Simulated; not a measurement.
# Y2Ni2O6, PBE: a self-consistent calculation at fixed positions

Program: an electronic-structure code (development build), plane waves with its own PAW datasets. The cell is a known structure type with other elements put in, at an estimated volume. It was generated, and needn't be a real material.

## Input

Lengths are in Å, energies in eV and positions fractional. Keys for the starting density, mixing and convergence are left out.

```yaml
crystal:
  lattice:
    - [2.66393455, 1.53802688, 4.27814065]
    - [-2.66393455, 1.53802688, 4.27814065]
    - [0.0, -3.07604374, 4.27814065]
  atoms:
    - { symbol: "Y", position: [0.25, 0.25, 0.25] }
    - { symbol: "Y", position: [0.75, 0.75, 0.75] }
    - { symbol: Ni, position: [0.0, 0.0, 0.0] }
    - { symbol: Ni, position: [0.5, 0.5, 0.5] }
    - { symbol: O, position: [0.7956, 0.7044, 0.25] }
    - { symbol: O, position: [0.25, 0.7956, 0.7044] }
    - { symbol: O, position: [0.7044, 0.25, 0.7956] }
    - { symbol: O, position: [0.2044, 0.2956, 0.75] }
    - { symbol: O, position: [0.75, 0.2044, 0.2956] }
    - { symbol: O, position: [0.2956, 0.75, 0.2044] }
kpoints:
  mp_grid: { grid: [4, 4, 4], shift: [0.0, 0.0, 0.0] }
magnetization:
  spin_polarized: false
scf:
  occupations: { method: fermi_dirac }
hamiltonian:
  pseudopotentials: { kind: paw }
  xc: pbe
basis:
  ecutwfc: 420
```

## Result

- Free energy: -22787.1770 eV per cell, -2278.7177 eV per atom (its zero depends on the PAW datasets)
- Energy extrapolated to zero smearing: -22787.1199 eV per cell
- Valence electrons: 94
- k-points at the start of the run: 13
- Spin: not polarised

Electrons near each atom are the smooth valence density's integral over a sphere (radii in Å: Y 1.40, Ni 1.38, O 0.95). The spheres may overlap, only waves up to 11 Å⁻¹ are summed, and the values aren't ionic charges.

| Atom | Electrons |
|---|---|
| Y 1 | 8.73 |
| Y 2 | 8.73 |
| Ni 3 | 19.04 |
| Ni 4 | 19.04 |
| O 5 | 5.71 |
| O 6 | 5.71 |
| O 7 | 5.71 |
| O 8 | 5.71 |
| O 9 | 5.71 |
| O 10 | 5.71 |

Long-wave Fourier components of the smooth valence density, as the integral over the cell of the density times exp(-iG·r), in electrons:

| h k l | d, Å | Re | Im |
|---|---|---|---|
| 1 1 0 | 3.746 | 25.7 | 0.00 |
| 0 1 1 | 3.746 | 25.7 | 0.00 |
| 1 0 1 | 3.746 | 25.7 | 0.00 |
| 0 1 -1 | 2.664 | 25.4 | 0.00 |
| 1 0 -1 | 2.664 | 25.4 | 0.00 |
| 1 -1 0 | 2.664 | 25.4 | 0.00 |
| 1 1 2 | 2.634 | 26.5 | 0.00 |
| 1 2 1 | 2.634 | 26.5 | 0.00 |
| 2 1 1 | 2.634 | 26.5 | 0.00 |
| 0 1 2 | 2.261 | 7.89 | 0.00 |
| 0 2 1 | 2.261 | -7.89 | 0.00 |
| 1 2 0 | 2.261 | 7.89 | 0.00 |
| 2 0 1 | 2.261 | 7.89 | 0.00 |
| 2 1 0 | 2.261 | -7.89 | 0.00 |

This state isn't known to be the ground state. Spin polarisation was switched off, and a magnetic state may lie much lower.
